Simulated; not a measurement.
# Pt4Sn4Ca4, a composed functional: a self-consistent calculation at fixed positions

Program: an electronic-structure code (development build), plane waves with its own PAW datasets. The cell is a known structure type with other elements put in, at an estimated volume. It was generated, and needn't be a real material.

## Input

Lengths are in Å, energies in eV and positions fractional. Keys for the starting density, mixing and convergence are left out.

```yaml
crystal:
  lattice:
    - [7.34193, 0.0, 0.0]
    - [0.0, 4.409192, 0.0]
    - [0.0, 0.0, 8.427083]
  atoms:
    - { symbol: Pt, position: [0.2702, 0.25, 0.3759] }
    - { symbol: Pt, position: [0.2298, 0.75, 0.8759] }
    - { symbol: Pt, position: [0.7702, 0.25, 0.1241] }
    - { symbol: Pt, position: [0.7298, 0.75, 0.6241] }
    - { symbol: Sn, position: [0.1484, 0.25, 0.065] }
    - { symbol: Sn, position: [0.3516, 0.75, 0.565] }
    - { symbol: Sn, position: [0.6484, 0.25, 0.435] }
    - { symbol: Sn, position: [0.8516, 0.75, 0.935] }
    - { symbol: Ca, position: [0.0291, 0.25, 0.6787] }
    - { symbol: Ca, position: [0.4709, 0.75, 0.1787] }
    - { symbol: Ca, position: [0.5291, 0.25, 0.8213] }
    - { symbol: Ca, position: [0.9709, 0.75, 0.3213] }
kpoints:
  mp_grid: { grid: [3, 4, 2], shift: [0.0, 0.0, 0.5] }
magnetization:
  spin_polarized: false
scf:
  occupations: { method: fermi_dirac, width: 0.104 }
  lower_state_search: "off"
hamiltonian:
  pseudopotentials: { kind: paw }
  xc: { exchange: r2scan, correlation: pbesol }
basis:
  ecutwfc: 500
```

## Result

- Free energy: -81703.8473 eV per cell, -6808.6539 eV per atom (its zero depends on the PAW datasets)
- Energy extrapolated to zero smearing: -81703.7464 eV per cell
- Valence electrons: 168
- k-points at the start of the run: 6
- Spin: not polarised

Electrons near each atom are the smooth valence density's integral over a sphere (radii in Å: Pt 1.40, Sn 1.40, Ca 1.40). The spheres may overlap, only waves up to 11 Å⁻¹ are summed, and the values aren't ionic charges.

| Atom | Electrons |
|---|---|
| Pt 1 | 17.06 |
| Pt 2 | 17.06 |
| Pt 3 | 17.06 |
| Pt 4 | 17.06 |
| Sn 5 | 12.32 |
| Sn 6 | 12.32 |
| Sn 7 | 12.32 |
| Sn 8 | 12.32 |
| Ca 9 | 8.44 |
| Ca 10 | 8.44 |
| Ca 11 | 8.44 |
| Ca 12 | 8.44 |

Long-wave Fourier components of the smooth valence density, as its integral over the cell times exp(-iG·r), in electrons:

| h k l | d, Å | Re | Im |
|---|---|---|---|
| 1 0 1 | 5.536 | 17.3 | 0.00 |
| 1 0 -1 | 5.536 | 17.3 | 0.00 |
| 0 0 2 | 4.213 | 11.1 | 0.00 |
| 0 1 1 | 3.907 | -28.9 | 0.00 |
| 0 1 -1 | 3.907 | 28.9 | 0.00 |
| 2 0 0 | 3.671 | -36.8 | 0.00 |
| 1 0 2 | 3.655 | 25.0 | 0.00 |
| 1 0 -2 | 3.655 | -25.0 | 0.00 |
| 1 1 1 | 3.449 | 9.73 | 0.00 |
| 1 1 -1 | 3.449 | 9.73 | 0.00 |
| 1 -1 1 | 3.449 | -9.73 | 0.00 |
| 1 -1 -1 | 3.449 | -9.73 | 0.00 |
| 2 0 1 | 3.365 | 2.76 | 0.00 |
| 2 0 -1 | 3.365 | -2.76 | 0.00 |

This state isn't known to be the ground state.
